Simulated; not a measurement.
# MnBr2Se4, r2SCAN: a self-consistent calculation at fixed positions

Program: an electronic-structure code (development build), plane waves with its own PAW datasets. The cell is a known structure type with other elements put in, then strained and with its atoms displaced. It was generated, and needn't be a real material.

## Input

Lengths are in Å, energies in eV and positions fractional. Keys for the starting density, mixing and convergence are left out.

```yaml
crystal:
  lattice:
    - [2.07197, 3.555965, 0.020261]
    - [-1.990482, 3.508918, 0.048207]
    - [-0.1151, -2.230573, 12.751843]
  atoms:
    - { symbol: Mn, position: [0.096241, 0.853434, 0.991727] }
    - { symbol: Br, position: [0.483234, 0.401572, 0.268536] }
    - { symbol: Br, position: [0.606717, 0.47197, 0.712532] }
    - { symbol: Se, position: [0.10273, 0.085104, 0.399251] }
    - { symbol: Se, position: [0.821491, 0.856589, 0.605616] }
    - { symbol: Se, position: [0.138247, 0.375786, 0.872075] }
    - { symbol: Se, position: [0.802295, 0.682416, 0.137933] }
kpoints:
  mp_grid: { grid: [5, 5, 2], shift: [0.0, 0.0, 0.0] }
magnetization:
  spin_polarized: false
scf:
  occupations: { method: fermi_dirac }
  lower_state_search: "off"
hamiltonian:
  pseudopotentials: { kind: paw }
  xc: r2scan
basis:
  ecutwfc: 500
```

## Result

- Free energy: -31395.7539 eV per cell, -4485.1077 eV per atom (its zero depends on the PAW datasets)
- Energy extrapolated to zero smearing: -31395.5949 eV per cell
- Valence electrons: 93
- k-points at the start of the run: 26
- Spin: not polarised

Electrons near each atom are the smooth valence density's integral over a sphere (radii in Å: Mn 1.40, Br 1.40, Se 1.40). The spheres may overlap, only waves up to 11 Å⁻¹ are summed, and the values aren't ionic charges.

| Atom | Electrons |
|---|---|
| Mn 1 | 14.04 |
| Br 2 | 5.93 |
| Br 3 | 6.02 |
| Se 4 | 14.61 |
| Se 5 | 14.70 |
| Se 6 | 14.96 |
| Se 7 | 14.77 |

Long-wave Fourier components of the smooth valence density, as its integral over the cell times exp(-iG·r), in electrons:

| h k l | d, Å | Re | Im |
|---|---|---|---|
| 0 0 1 | 12.772 | 8.33 | 0.31 |
| 0 0 2 | 6.386 | 7.95 | 0.12 |
| 0 0 3 | 4.257 | 5.03 | 4.18 |
| 1 0 0 | 3.541 | 29.1 | 1.04 |
| 1 1 -1 | 3.510 | 5.02 | 8.40 |
| 1 0 -1 | 3.498 | 4.26 | -9.94 |
| 1 1 0 | 3.485 | -7.92 | 3.95 |
| 0 1 0 | 3.478 | 4.59 | 12.0 |
| 0 1 -1 | 3.416 | -18.0 | 12.0 |
| 1 0 1 | 3.332 | 8.50 | -6.83 |
| 0 1 1 | 3.299 | -11.8 | 4.01 |
| 1 1 -2 | 3.292 | -8.61 | -6.93 |
| 1 1 1 | 3.231 | -16.1 | -0.28 |
| 1 0 -2 | 3.229 | -20.1 | -17.5 |

This state isn't known to be the ground state.
